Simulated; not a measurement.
# PtSi2Ni2, a composed functional: a self-consistent calculation at fixed positions

Program: an electronic-structure code (development build), plane waves with its own PAW datasets. The cell is a known structure type with other elements put in, at an estimated volume. It was generated, and needn't be a real material.

## Input

Lengths are in Å, energies in eV and positions fractional. Keys for the starting density, mixing and convergence are left out.

```yaml
crystal:
  lattice:
    - [0.0, 3.729034, 0.0]
    - [3.729034, 0.0, 0.0]
    - [1.864517, 1.864517, -4.81294]
  atoms:
    - { symbol: Pt, position: [0.0, 0.0, 0.0] }
    - { symbol: Si, position: [0.38, 0.38, 0.24] }
    - { symbol: Si, position: [0.62, 0.62, 0.76] }
    - { symbol: Ni, position: [0.75, 0.25, 0.5] }
    - { symbol: Ni, position: [0.25, 0.75, 0.5] }
kpoints:
  mp_grid: { grid: [5, 5, 4], shift: [0.0, 0.0, 0.0] }
magnetization:
  spin_polarized: false
scf:
  occupations: { method: gaussian, width: 0.0507 }
  lower_state_search: "off"
hamiltonian:
  pseudopotentials: { kind: paw }
  xc:
    exchange: { pbe: { weight: 1.0, kappa: 1.149, mu: 0.2135 } }
    correlation: pbesol
basis:
  ecutwfc: 420
```

## Result

- Free energy: -25506.0441 eV per cell, -5101.2088 eV per atom (its zero depends on the PAW datasets)
- Energy extrapolated to zero smearing: -25506.0420 eV per cell
- Valence electrons: 62
- k-points at the start of the run: 33
- Spin: not polarised

Electrons near each atom are the smooth valence density's integral over a sphere (radii in Å: Pt 1.40, Si 1.40, Ni 1.38). The spheres may overlap, only waves up to 11 Å⁻¹ are summed, and the values aren't ionic charges.

| Atom | Electrons |
|---|---|
| Pt 1 | 16.87 |
| Si 2 | 3.90 |
| Si 3 | 3.90 |
| Ni 4 | 18.23 |
| Ni 5 | 18.23 |

Long-wave Fourier components of the smooth valence density, as its integral over the cell times exp(-iG·r), in electrons:

| h k l | d, Å | Re | Im |
|---|---|---|---|
| 0 0 1 | 4.813 | -17.0 | 0.00 |
| 0 1 0 | 3.477 | 10.0 | 0.00 |
| 0 1 1 | 3.477 | 10.0 | 0.00 |
| 1 0 0 | 3.477 | 10.0 | 0.00 |
| 1 0 1 | 3.477 | 10.0 | 0.00 |
| 1 1 1 | 2.637 | -14.6 | 0.00 |
| 1 -1 0 | 2.637 | -14.6 | 0.00 |
| 0 1 2 | 2.432 | 9.20 | 0.00 |
| 0 1 -1 | 2.432 | 9.20 | 0.00 |
| 1 0 2 | 2.432 | 9.20 | 0.00 |
| 1 0 -1 | 2.432 | 9.20 | 0.00 |
| 0 0 2 | 2.406 | 31.8 | 0.00 |
| 1 1 0 | 2.312 | 31.4 | 0.00 |
| 1 1 2 | 2.312 | 31.4 | 0.00 |

This state isn't known to be the ground state.
